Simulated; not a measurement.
# Tl3AsS3, Hartree-Fock: a self-consistent calculation at fixed positions

Program: an electronic-structure code (development build), plane waves with its own PAW datasets. The cell matches entry 9011432 of the Crystallography Open Database, at 1.000 times its volume per atom.

## Input

Lengths are in Å, energies in eV and positions fractional. Keys for the starting density, mixing and convergence are left out.

```yaml
crystal:
  lattice:
    - [5.997167, 0.0, 0.0]
    - [-1.639958, 5.768579, 0.0]
    - [-1.639958, -2.171169, 5.344396]
  atoms:
    - { symbol: Tl, position: [0.9957, 0.9957, 0.6088] }
    - { symbol: Tl, position: [0.6088, 0.9957, 0.9957] }
    - { symbol: Tl, position: [0.9957, 0.6088, 0.9957] }
    - { symbol: As, position: [0.4458, 0.4458, 0.4458] }
    - { symbol: S, position: [0.431, 0.431, 0.067] }
    - { symbol: S, position: [0.067, 0.431, 0.431] }
    - { symbol: S, position: [0.431, 0.067, 0.431] }
kpoints:
  mp_grid: { grid: [2, 2, 2], shift: [0, 0, 0] }
magnetization:
  spin_polarized: false
scf:
  occupations: { method: fermi_dirac }
hamiltonian:
  pseudopotentials: { kind: paw }
  xc: hf
basis:
  ecutwfc: 420
```

## Result

The hybrid ran on the mesh above. Its free energy and density were then corrected to a 4×4×4 mesh, by adding the change that a PBE run showed between the two meshes.

- Free energy: -41416.1494 eV per cell, -5916.5928 eV per atom (its zero depends on the PAW datasets)
- Valence electrons: 72
- k-points at the start of the run: 4
- Spin: not polarised

Electrons near each atom are the smooth valence density's integral over a sphere (radii in Å: Tl 1.40, As 1.40, S 1.32). The spheres may overlap, only waves up to 11 Å⁻¹ are summed, and the values aren't ionic charges.

| Atom | Electrons |
|---|---|
| Tl 1 | 11.14 |
| Tl 2 | 11.14 |
| Tl 3 | 11.14 |
| As 4 | 14.23 |
| S 5 | 5.43 |
| S 6 | 5.43 |
| S 7 | 5.43 |

Long-wave Fourier components of the smooth valence density, as its integral over the cell times exp(-iG·r), in electrons:

| h k l | d, Å | Re | Im |
|---|---|---|---|
| 1 0 0 | 5.344 | -3.79 | -3.03 |
| 0 0 1 | 5.344 | -3.79 | -3.03 |
| 0 1 0 | 5.344 | -3.79 | -3.03 |
| 0 1 -1 | 4.785 | 6.00 | 0.00 |
| 1 0 -1 | 4.785 | 6.00 | 0.00 |
| 1 -1 0 | 4.785 | 6.00 | 0.00 |
| 1 1 -1 | 3.565 | -21.6 | 1.67 |
| 1 -1 1 | 3.565 | -21.6 | 1.67 |
| 1 -1 -1 | 3.565 | -21.6 | -1.67 |
| 1 1 0 | 3.221 | -0.53 | 18.1 |
| 0 1 1 | 3.221 | -0.53 | 18.1 |
| 1 0 1 | 3.221 | -0.53 | 18.1 |
| 0 2 -1 | 2.859 | -8.52 | -10.1 |
| 2 -1 0 | 2.859 | -8.52 | -10.1 |

This state isn't known to be the ground state.
